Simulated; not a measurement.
# Mo2O8Cl2Fe2, PBE +U: a self-consistent calculation at fixed positions

Program: an electronic-structure code (development build), plane waves with its own PAW datasets. The cell is strained, with displaced atoms. It was generated, and needn't be a real material.

## Input

Lengths are in Å, energies in eV and positions fractional. Keys for the starting density, mixing and convergence are left out.

```yaml
crystal:
  lattice:
    - [6.628881, 0.046872, 0.03072]
    - [0.046872, 6.688415, -0.064859]
    - [0.023385, -0.049372, 5.021554]
  atoms:
    - { symbol: Mo, position: [0.736773, 0.259414, 0.002986], spin: 2.0 }
    - { symbol: Mo, position: [0.244321, 0.743183, 0.984799], spin: -2.0 }
    - { symbol: O, position: [0.252888, 0.958357, 0.171425] }
    - { symbol: O, position: [0.52565, 0.251683, 0.210116] }
    - { symbol: O, position: [0.242892, 0.522067, 0.215633] }
    - { symbol: O, position: [0.975748, 0.230206, 0.205596] }
    - { symbol: O, position: [0.733072, 0.033089, 0.7904] }
    - { symbol: O, position: [0.029255, 0.765633, 0.794195] }
    - { symbol: O, position: [0.754197, 0.448505, 0.777703] }
    - { symbol: O, position: [0.466529, 0.767694, 0.788073] }
    - { symbol: Cl, position: [0.240299, 0.247774, 0.709892] }
    - { symbol: Cl, position: [0.759812, 0.726389, 0.290068] }
    - { symbol: Fe, position: [0.262288, 0.245959, 0.295515], spin: 4.0 }
    - { symbol: Fe, position: [0.759461, 0.75187, 0.719788], spin: -4.0 }
kpoints:
  mp_grid: { grid: [3, 3, 4], shift: [0.5, 0.0, 0.0] }
magnetization:
  spin_polarized: true
scf:
  occupations: { method: fermi_dirac }
  lower_state_search: "off"
hamiltonian:
  pseudopotentials: { kind: paw }
  xc: pbe
  hubbard:
    projectors: all-electron-ortho-atomic
    sites:
      - { species: Fe, l: d, u: 3.72, j: 0.9 }
      - { species: Mo, l: d, u: 3.66, j: 0.82 }
basis:
  ecutwfc: 420
```

## Result

- Free energy: -25562.7739 eV per cell, -1825.9124 eV per atom (its zero depends on the PAW datasets)
- Energy extrapolated to zero smearing: -25562.7735 eV per cell
- Valence electrons: 122
- k-points at the start of the run: 19
- Spin: collinear
- Total spin moment of the cell: about 0.0 μB

Electrons near each atom are the smooth valence density's integral over a sphere (radii in Å: Mo 1.40, O 0.95, Cl 1.28, Fe 1.40). The spheres may overlap, only waves up to 11 Å⁻¹ are summed, and the values aren't ionic charges. The spin moments are the program's own, from other spheres that don't overlap.

| Atom | Electrons | Spin moment, μB |
|---|---|---|
| Mo 1 | 14.11 | 0.01 |
| Mo 2 | 14.34 | 0.01 |
| O 3 | 5.82 | 0.04 |
| O 4 | 5.87 | 0.07 |
| O 5 | 5.69 | 0.09 |
| O 6 | 5.65 | 0.07 |
| O 7 | 5.71 | -0.09 |
| O 8 | 5.86 | -0.08 |
| O 9 | 5.79 | -0.04 |
| O 10 | 5.75 | -0.07 |
| Cl 11 | 6.34 | 0.16 |
| Cl 12 | 6.29 | -0.16 |
| Fe 13 | 16.29 | 3.56 |
| Fe 14 | 16.00 | -3.63 |

Long-wave Fourier components of the smooth valence density, as its integral over the cell times exp(-iG·r), in electrons:

| h k l | d, Å | Re | Im |
|---|---|---|---|
| 0 1 0 | 6.687 | 0.41 | -0.85 |
| 1 0 0 | 6.628 | -0.30 | -0.54 |
| 0 0 1 | 5.021 | 23.7 | 1.61 |
| 1 1 0 | 4.741 | -8.26 | 2.13 |
| 1 -1 0 | 4.674 | 7.43 | -4.10 |
| 0 1 -1 | 4.053 | 33.0 | -0.45 |
| 1 0 1 | 4.021 | -30.5 | 0.87 |
| 1 0 -1 | 3.984 | 30.0 | -1.40 |
| 0 1 1 | 3.978 | -30.3 | 3.12 |
| 1 1 -1 | 3.459 | 26.2 | -0.53 |
| 1 -1 1 | 3.457 | -27.6 | -3.75 |
| 1 1 1 | 3.435 | 27.1 | 0.42 |
| 1 -1 -1 | 3.387 | -25.5 | 0.94 |
| 0 2 0 | 3.344 | -49.5 | 1.60 |

This state isn't known to be the ground state.
